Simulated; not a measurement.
# In3Tb3Au3, r2SCAN +U: a self-consistent calculation at fixed positions

Program: an electronic-structure code (development build), plane waves with its own PAW datasets. The cell matches entry 1510197 of the Crystallography Open Database, at 0.997 times its volume per atom.

## Input

Lengths are in Å, energies in eV and positions fractional. Keys for the starting density, mixing and convergence are left out.

```yaml
crystal:
  lattice:
    - [7.68248794, 0.0, 0.0]
    - [-3.84124397, 6.65322834, 0.0]
    - [0.0, 0.0, 3.94662721]
  atoms:
    - { symbol: In, position: [0.245, 0.0, 0.0] }
    - { symbol: In, position: [0.755, 0.755, 0.0] }
    - { symbol: In, position: [0.0, 0.245, 0.0] }
    - { symbol: Tb, position: [0.585, 0.0, 0.5], spin: 6.0 }
    - { symbol: Tb, position: [0.415, 0.415, 0.5], spin: 6.0 }
    - { symbol: Tb, position: [0.0, 0.585, 0.5], spin: 6.0 }
    - { symbol: Au, position: [0.0, 0.0, 0.5] }
    - { symbol: Au, position: [0.3333, 0.6667, 0.0] }
    - { symbol: Au, position: [0.6667, 0.3333, 0.0] }
kpoints:
  mp_grid: { grid: [3, 3, 5], shift: [0.0, 0.0, 0.5] }
magnetization:
  spin_polarized: true
scf:
  occupations: { method: cold, width: 0.0492 }
hamiltonian:
  pseudopotentials: { kind: paw }
  xc: r2scan
  hubbard:
    projectors: all-electron-ortho-atomic
    sites: [{ species: Tb, l: f, u_eff: 3.2 }]
basis:
  ecutwfc: 500
```

## Result

- Free energy: -86203.5898 eV per cell, -9578.1766 eV per atom (its zero depends on the PAW datasets)
- Energy extrapolated to zero smearing: -86203.5891 eV per cell
- Valence electrons: 153
- k-points at the start of the run: 23 (the crystal's symmetry wasn't imposed)
- Spin: collinear
- Total spin moment of the cell: about 19.1 μB

Electrons near each atom are the smooth valence density's integral over a sphere (radii in Å: In 1.40, Tb 1.40, Au 1.40). The spheres may overlap, only waves up to 11 Å⁻¹ are summed, and the values aren't ionic charges. The spin moments are the program's own, from other spheres that don't overlap.

| Atom | Electrons | Spin moment, μB |
|---|---|---|
| In 1 | 11.60 | 0.00 |
| In 2 | 11.60 | 0.00 |
| In 3 | 11.60 | 0.00 |
| Tb 4 | 16.65 | 6.13 |
| Tb 5 | 16.65 | 6.13 |
| Tb 6 | 16.65 | 6.13 |
| Au 7 | 18.12 | 0.01 |
| Au 8 | 18.00 | 0.02 |
| Au 9 | 18.00 | 0.02 |

Long-wave Fourier components of the smooth valence density, as its integral over the cell times exp(-iG·r), in electrons:

| h k l | d, Å | Re | Im |
|---|---|---|---|
| 1 0 0 | 6.653 | 0.06 | 0.00 |
| 1 -1 0 | 6.653 | 0.04 | 0.00 |
| 0 1 0 | 6.653 | 0.06 | 0.00 |
| 0 0 1 | 3.947 | 0.96 | 0.00 |
| 2 -1 0 | 3.841 | 16.9 | -7.91 |
| 1 1 0 | 3.841 | 16.9 | 7.90 |
| 1 -2 0 | 3.841 | 16.9 | 7.91 |
| 1 0 1 | 3.394 | -8.02 | 0.00 |
| 1 0 -1 | 3.394 | -8.02 | 0.00 |
| 1 -1 1 | 3.394 | -8.04 | 0.00 |
| 1 -1 -1 | 3.394 | -8.04 | 0.00 |
| 0 1 1 | 3.394 | -8.02 | 0.00 |
| 0 1 -1 | 3.394 | -8.02 | 0.00 |
| 2 0 0 | 3.327 | 15.9 | 0.00 |

This state isn't known to be the ground state. An open f shell has many self-consistent states, and a run often ends in a higher one.
